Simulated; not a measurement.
# Cs2Zr2Cu2Se5, r2SCAN: a self-consistent calculation at fixed positions

Program: an electronic-structure code (development build), plane waves with its own PAW datasets. The cell is a crystal's, with a point defect. It was generated, and needn't be a real material.

## Input

Lengths are in Å, energies in eV and positions fractional. Keys for the starting density, mixing and convergence are left out.

```yaml
crystal:
  lattice:
    - [3.890213, -0.017968, -0.088743]
    - [1.98157, -7.838466, 0.143357]
    - [0.232261, 0.242112, -9.945447]
  atoms:
    - { symbol: Cs, position: [0.760259, 0.508071, 0.741121] }
    - { symbol: Cs, position: [0.243303, 0.491981, 0.248085] }
    - { symbol: Zr, position: [0.979498, 0.999111, 0.010043] }
    - { symbol: Zr, position: [0.960842, 0.995311, 0.511993] }
    - { symbol: Cu, position: [0.423578, 0.079736, 0.754947] }
    - { symbol: Cu, position: [0.529025, 0.940279, 0.260918] }
    - { symbol: Se, position: [0.352166, 0.221722, 0.949885] }
    - { symbol: Se, position: [0.644927, 0.763548, 0.447545] }
    - { symbol: Se, position: [0.389257, 0.21609, 0.545096] }
    - { symbol: Se, position: [0.016574, 0.881137, 0.748863] }
    - { symbol: Se, position: [0.923294, 0.117877, 0.245122] }
kpoints:
  mp_grid: { grid: [5, 3, 2], shift: [0.0, 0.0, 0.5] }
magnetization:
  spin_polarized: false
scf:
  occupations: { method: fermi_dirac }
  lower_state_search: "off"
hamiltonian:
  pseudopotentials: { kind: paw }
  xc: r2scan
total_charge: -1
basis:
  ecutwfc: 500
```

## Result

- Free energy: -60416.6197 eV per cell, -5492.4200 eV per atom (its zero depends on the PAW datasets)
- Energy extrapolated to zero smearing: -60416.5403 eV per cell
- Valence electrons: 161
- k-points at the start of the run: 15
- Spin: not polarised

Electrons near each atom are the smooth valence density's integral over a sphere (radii in Å: Cs 1.40, Zr 1.40, Cu 1.40, Se 1.40). The spheres may overlap, only waves up to 11 Å⁻¹ are summed, and the values aren't ionic charges.

| Atom | Electrons |
|---|---|
| Cs 1 | 6.73 |
| Cs 2 | 6.72 |
| Zr 3 | 10.00 |
| Zr 4 | 10.16 |
| Cu 5 | 18.91 |
| Cu 6 | 18.65 |
| Se 7 | 15.34 |
| Se 8 | 15.27 |
| Se 9 | 15.31 |
| Se 10 | 15.33 |
| Se 11 | 15.37 |

Long-wave Fourier components of the smooth valence density, as its integral over the cell times exp(-iG·r), in electrons:

| h k l | d, Å | Re | Im |
|---|---|---|---|
| 0 0 1 | 9.929 | -15.3 | 4.20 |
| 0 1 0 | 7.822 | 68.5 | -16.1 |
| 0 1 -1 | 6.295 | -9.53 | -15.4 |
| 0 1 1 | 6.004 | 6.12 | -14.5 |
| 0 0 2 | 4.964 | -21.6 | 8.14 |
| 0 1 -2 | 4.287 | -9.92 | -9.94 |
| 0 1 2 | 4.102 | -25.9 | -7.50 |
| 0 2 0 | 3.911 | 10.5 | -9.45 |
| 1 1 0 | 3.782 | -27.6 | 11.0 |
| 1 0 0 | 3.763 | -16.3 | -5.27 |
| 0 2 -1 | 3.701 | 6.79 | 2.80 |
| 1 0 1 | 3.586 | 27.1 | -11.6 |
| 0 2 1 | 3.580 | 14.2 | -8.78 |
| 1 1 1 | 3.574 | -2.24 | -1.53 |

This state isn't known to be the ground state.
